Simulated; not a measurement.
# I4Co2, PBE: a self-consistent calculation at fixed positions

Program: an electronic-structure code (development build), plane waves with its own PAW datasets. The cell is a crystal's, with a point defect. It was generated, and needn't be a real material.

## Input

Lengths are in Å, energies in eV and positions fractional. Keys for the starting density, mixing and convergence are left out.

```yaml
crystal:
  lattice:
    - [5.964319, 3.529039, -0.032552]
    - [-1.981829, 3.518166, 0.072677]
    - [-0.088356, 0.089915, 6.601221]
  atoms:
    - { symbol: I, position: [0.987436, 0.012479, 0.027548] }
    - { symbol: Co, position: [0.482945, 0.551827, 0.013973] }
    - { symbol: I, position: [0.163721, 0.475165, 0.235718] }
    - { symbol: I, position: [0.690167, 0.951546, 0.221252] }
    - { symbol: I, position: [0.346411, 0.973219, 0.764733] }
    - { symbol: Co, position: [0.865248, 0.501, 0.769632] }
kpoints:
  mp_grid: { grid: [3, 5, 3], shift: [0.0, 0.5, 0.0] }
magnetization:
  spin_polarized: false
scf:
  occupations: { method: fermi_dirac }
  lower_state_search: "off"
hamiltonian:
  pseudopotentials: { kind: paw }
  xc: pbe
basis:
  ecutwfc: 420
```

## Result

- Free energy: -40295.2026 eV per cell, -6715.8671 eV per atom (its zero depends on the PAW datasets)
- Energy extrapolated to zero smearing: -40295.0242 eV per cell
- Valence electrons: 102
- k-points at the start of the run: 23
- Spin: not polarised

Electrons near each atom are the smooth valence density's integral over a sphere (radii in Å: I 1.40, Co 1.39). The spheres may overlap, only waves up to 11 Å⁻¹ are summed, and the values aren't ionic charges.

| Atom | Electrons |
|---|---|
| I 1 | 15.32 |
| Co 2 | 16.35 |
| I 3 | 15.26 |
| I 4 | 15.23 |
| I 5 | 15.10 |
| Co 6 | 16.01 |

Long-wave Fourier components of the smooth valence density, as the integral over the cell of the density times exp(-iG·r), in electrons:

| h k l | d, Å | Re | Im |
|---|---|---|---|
| 1 0 0 | 6.928 | 3.32 | -0.06 |
| 0 0 1 | 6.598 | 37.8 | -2.90 |
| 1 0 -1 | 4.802 | -2.14 | 2.10 |
| 1 0 1 | 4.754 | -0.59 | 0.18 |
| 0 1 0 | 4.035 | -3.64 | 7.57 |
| 1 1 0 | 3.520 | -3.82 | -5.77 |
| 0 1 1 | 3.500 | -1.61 | 1.72 |
| 2 0 0 | 3.464 | 5.06 | 10.8 |
| 1 -1 0 | 3.455 | 1.43 | 10.9 |
| 0 1 -1 | 3.388 | -1.43 | 6.57 |
| 0 0 2 | 3.299 | -21.2 | -6.25 |
| 1 1 1 | 3.141 | 54.1 | -5.36 |
| 1 -1 -1 | 3.107 | -18.1 | 21.5 |
| 2 0 -1 | 3.080 | 57.8 | 0.46 |

This state isn't known to be the ground state. Spin polarisation was switched off, and a magnetic state may lie much lower.
